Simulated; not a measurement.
# Au5Na, a composed functional: a self-consistent calculation at fixed positions

Program: an electronic-structure code (development build), plane waves with its own PAW datasets. The cell is a known structure type with other elements put in, at an estimated volume. It was generated, and needn't be a real material.

## Input

Lengths are in Å, energies in eV and positions fractional. Keys for the starting density, mixing and convergence are left out.

```yaml
crystal:
  lattice:
    - [2.743726, 4.752269, 0.0]
    - [-2.743726, 4.752269, 0.0]
    - [0.0, 0.0, 4.380318]
  atoms:
    - { symbol: Au, position: [0.3333, 0.3334, 0.0] }
    - { symbol: Au, position: [0.6666, 0.6667, 0.0] }
    - { symbol: Na, position: [0.0, 0.0, 0.0] }
    - { symbol: Au, position: [0.5, 0.5, 0.5] }
    - { symbol: Au, position: [0.5, 0.0, 0.5] }
    - { symbol: Au, position: [0.0, 0.5, 0.5] }
kpoints:
  mp_grid: { grid: [2, 2, 3], shift: [0, 0, 0] }
magnetization:
  spin_polarized: false
scf:
  occupations: { method: fermi_dirac }
hamiltonian:
  pseudopotentials: { kind: paw }
  xc: { preset: r2scan0, exx: 0.104 }
basis:
  ecutwfc: 500
```

## Result

The hybrid ran on the mesh above. Its free energy and density were then corrected to a 4×4×4 mesh, by adding the change that an r2SCAN run showed between the two meshes.

- Free energy: -67300.6974 eV per cell, -11216.7829 eV per atom (its zero depends on the PAW datasets)
- Valence electrons: 104
- k-points at the start of the run: 6
- Spin: not polarised

Electrons near each atom are the smooth valence density's integral over a sphere (radii in Å: Au 1.40, Na 1.40). The spheres may overlap, only waves up to 11 Å⁻¹ are summed, and the values aren't ionic charges.

| Atom | Electrons |
|---|---|
| Au 1 | 18.04 |
| Au 2 | 18.04 |
| Na 3 | 8.23 |
| Au 4 | 18.07 |
| Au 5 | 18.06 |
| Au 6 | 18.06 |

Long-wave Fourier components of the smooth valence density, as its integral over the cell times exp(-iG·r), in electrons:

| h k l | d, Å | Re | Im |
|---|---|---|---|
| 0 1 0 | 4.752 | -23.3 | 0.00 |
| 1 0 0 | 4.752 | -23.3 | 0.00 |
| 1 1 0 | 4.752 | -23.3 | 0.00 |
| 0 0 1 | 4.380 | -7.40 | 0.00 |
| 0 1 1 | 3.221 | 6.81 | 0.00 |
| 0 1 -1 | 3.221 | 6.81 | 0.00 |
| 1 0 1 | 3.221 | 6.81 | 0.00 |
| 1 0 -1 | 3.221 | 6.81 | 0.00 |
| 1 1 1 | 3.221 | 6.81 | 0.00 |
| 1 1 -1 | 3.221 | 6.81 | 0.00 |
| 1 -1 0 | 2.744 | 17.1 | 0.01 |
| 1 2 0 | 2.744 | 17.1 | -0.01 |
| 2 1 0 | 2.744 | 17.1 | 0.01 |
| 0 2 0 | 2.376 | 24.2 | 0.01 |

This state isn't known to be the ground state.
